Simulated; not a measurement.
# Sr2I8Sc2, PBE: a self-consistent calculation at fixed positions

Program: an electronic-structure code (development build), plane waves with its own PAW datasets. The cell is a known structure type with other elements put in, then strained and with its atoms displaced. It was generated, and needn't be a real material.

## Input

Lengths are in Å, energies in eV and positions fractional. Keys for the starting density, mixing and convergence are left out.

```yaml
crystal:
  lattice:
    - [-1.560064, -0.324782, 8.319679]
    - [6.78346, 0.09931, -0.011305]
    - [2.711459, 7.211863, 3.889486]
  atoms:
    - { symbol: Sr, position: [0.876172, 0.570999, 0.289439] }
    - { symbol: Sr, position: [0.172478, 0.455103, 0.686609] }
    - { symbol: I, position: [0.868744, 0.65363, 0.84869] }
    - { symbol: I, position: [0.260023, 0.024508, 0.875092] }
    - { symbol: I, position: [0.142399, 0.357436, 0.140107] }
    - { symbol: I, position: [0.702523, 0.958177, 0.172797] }
    - { symbol: Sc, position: [0.503826, 0.747591, 0.999309] }
    - { symbol: Sc, position: [0.522077, 0.26523, 0.983565] }
    - { symbol: I, position: [0.440051, 0.362318, 0.334283] }
    - { symbol: I, position: [0.211552, 0.80408, 0.381498] }
    - { symbol: I, position: [0.574394, 0.666126, 0.60326] }
    - { symbol: I, position: [0.791064, 0.194061, 0.660533] }
kpoints:
  mp_grid: { grid: [3, 3, 3], shift: [0.0, 0.0, 0.0] }
magnetization:
  spin_polarized: false
scf:
  occupations: { method: gaussian, width: 0.0108 }
  lower_state_search: "off"
hamiltonian:
  pseudopotentials: { kind: paw }
  xc: pbe
basis:
  ecutwfc: 420
```

## Result

- Free energy: -71477.1281 eV per cell, -5956.4273 eV per atom (its zero depends on the PAW datasets)
- Energy extrapolated to zero smearing: -71477.1281 eV per cell
- Valence electrons: 178
- k-points at the start of the run: 14
- Spin: not polarised

Electrons near each atom are the smooth valence density's integral over a sphere (radii in Å: Sr 1.40, I 1.40, Sc 1.40). The spheres may overlap, only waves up to 11 Å⁻¹ are summed, and the values aren't ionic charges.

| Atom | Electrons |
|---|---|
| Sr 1 | 8.00 |
| Sr 2 | 8.09 |
| I 3 | 15.14 |
| I 4 | 15.14 |
| I 5 | 15.16 |
| I 6 | 15.16 |
| Sc 7 | 9.34 |
| Sc 8 | 9.33 |
| I 9 | 15.16 |
| I 10 | 15.21 |
| I 11 | 15.16 |
| I 12 | 15.16 |

Long-wave Fourier components of the smooth valence density, as its integral over the cell times exp(-iG·r), in electrons:

| h k l | d, Å | Re | Im |
|---|---|---|---|
| 1 0 0 | 7.453 | -15.4 | -0.09 |
| 0 0 1 | 7.308 | 11.3 | -2.82 |
| 1 0 1 | 7.004 | -13.4 | 4.39 |
| 0 1 1 | 6.097 | 10.4 | -4.85 |
| 0 1 0 | 6.031 | -11.3 | 5.01 |
| 1 -1 0 | 5.740 | 3.92 | 1.79 |
| 1 1 1 | 4.783 | -8.88 | 4.96 |
| 1 -1 -1 | 4.658 | -4.91 | -1.95 |
| 1 -1 1 | 4.383 | 13.7 | -7.33 |
| 1 0 -1 | 4.341 | 13.8 | -6.75 |
| 2 0 1 | 4.150 | -7.98 | -6.03 |
| 1 0 2 | 4.075 | 8.87 | -7.41 |
| 1 1 0 | 4.061 | -12.8 | 1.66 |
| 0 1 2 | 3.960 | -13.2 | 13.2 |

This state isn't known to be the ground state.
